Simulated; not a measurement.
# Se8Mn2Fe4, r2SCAN: a self-consistent calculation at fixed positions

Program: an electronic-structure code (development build), plane waves with its own PAW datasets. The cell is a known structure type with other elements put in, then strained and with its atoms displaced. It was generated, and needn't be a real material.

## Input

Lengths are in Å, energies in eV and positions fractional. Keys for the starting density, mixing and convergence are left out.

```yaml
crystal:
  lattice:
    - [-2.875956, 2.837774, 5.17474]
    - [5.791154, 0.017003, 0.011731]
    - [2.909961, 8.534265, -5.16785]
  atoms:
    - { symbol: Se, position: [0.278214, 0.337295, 0.082272] }
    - { symbol: Se, position: [0.775761, 0.379103, 0.517953] }
    - { symbol: Se, position: [0.28675, 0.225465, 0.416194] }
    - { symbol: Se, position: [0.67934, 0.107142, 0.939144] }
    - { symbol: Se, position: [0.063803, 0.851815, 0.795369] }
    - { symbol: Se, position: [0.557175, 0.853004, 0.298942] }
    - { symbol: Se, position: [0.406488, 0.587646, 0.696463] }
    - { symbol: Se, position: [0.003608, 0.627844, 0.181713] }
    - { symbol: Mn, position: [0.363626, 0.741111, 0.853176], spin: 4.5 }
    - { symbol: Mn, position: [0.839071, 0.764409, 0.381372], spin: 4.5 }
    - { symbol: Fe, position: [0.133776, 0.266074, 0.604414], spin: 4.0 }
    - { symbol: Fe, position: [0.632644, 0.224778, 0.129038], spin: 4.0 }
    - { symbol: Fe, position: [0.007562, 0.01548, 0.018563], spin: 4.0 }
    - { symbol: Fe, position: [0.51116, 0.009846, 0.530689], spin: 4.0 }
kpoints:
  mp_grid: { grid: [3, 4, 2], shift: [0.0, 0.5, 0.5] }
magnetization:
  spin_polarized: true
scf:
  occupations: { method: gaussian, width: 0.0413 }
hamiltonian:
  pseudopotentials: { kind: paw }
  xc: r2scan
basis:
  ecutwfc: 500
```

## Result

- Free energy: -69578.5705 eV per cell, -4969.8979 eV per atom (its zero depends on the PAW datasets)
- Energy extrapolated to zero smearing: -69578.5705 eV per cell
- Valence electrons: 222
- k-points at the start of the run: 12
- Spin: collinear

Electrons near each atom are the smooth valence density's integral over a sphere (radii in Å: Se 1.40, Mn 1.40, Fe 1.40). The spheres may overlap, only waves up to 11 Å⁻¹ are summed, and the values aren't ionic charges. The spin moments are the program's own, from other spheres that don't overlap.

| Atom | Electrons | Spin moment, μB |
|---|---|---|
| Se 1 | 15.20 | 0.04 |
| Se 2 | 15.50 | -0.08 |
| Se 3 | 15.08 | -0.03 |
| Se 4 | 15.15 | -0.02 |
| Se 5 | 15.08 | 0.13 |
| Se 6 | 15.34 | -0.12 |
| Se 7 | 15.38 | 0.05 |
| Se 8 | 14.98 | 0.01 |
| Mn 9 | 14.46 | -3.64 |
| Mn 10 | 14.48 | 3.61 |
| Fe 11 | 15.23 | 3.39 |
| Fe 12 | 15.22 | -3.47 |
| Fe 13 | 15.49 | 3.30 |
| Fe 14 | 15.64 | -3.15 |

Long-wave Fourier components of the smooth valence density, as its integral over the cell times exp(-iG·r), in electrons:

| h k l | d, Å | Re | Im |
|---|---|---|---|
| 0 0 1 | 9.963 | -3.17 | -6.12 |
| 1 0 0 | 5.905 | -9.14 | -8.33 |
| 1 0 -1 | 5.179 | -12.3 | -1.72 |
| 0 1 0 | 5.064 | 19.7 | -8.28 |
| 1 -1 -1 | 5.046 | 12.8 | 6.36 |
| 0 1 1 | 5.024 | 3.68 | 4.10 |
| 1 -1 0 | 4.992 | -2.49 | 6.61 |
| 1 0 1 | 4.987 | 39.0 | -4.17 |
| 0 0 2 | 4.982 | 21.1 | -7.45 |
| 0 1 -1 | 4.134 | 20.9 | 3.54 |
| 1 -1 -2 | 4.131 | 0.12 | -9.46 |
| 0 1 2 | 4.069 | -22.4 | -31.1 |
| 1 -1 1 | 4.045 | -23.7 | 0.91 |
| 1 0 -2 | 3.891 | 11.6 | 21.8 |

This state isn't known to be the ground state.
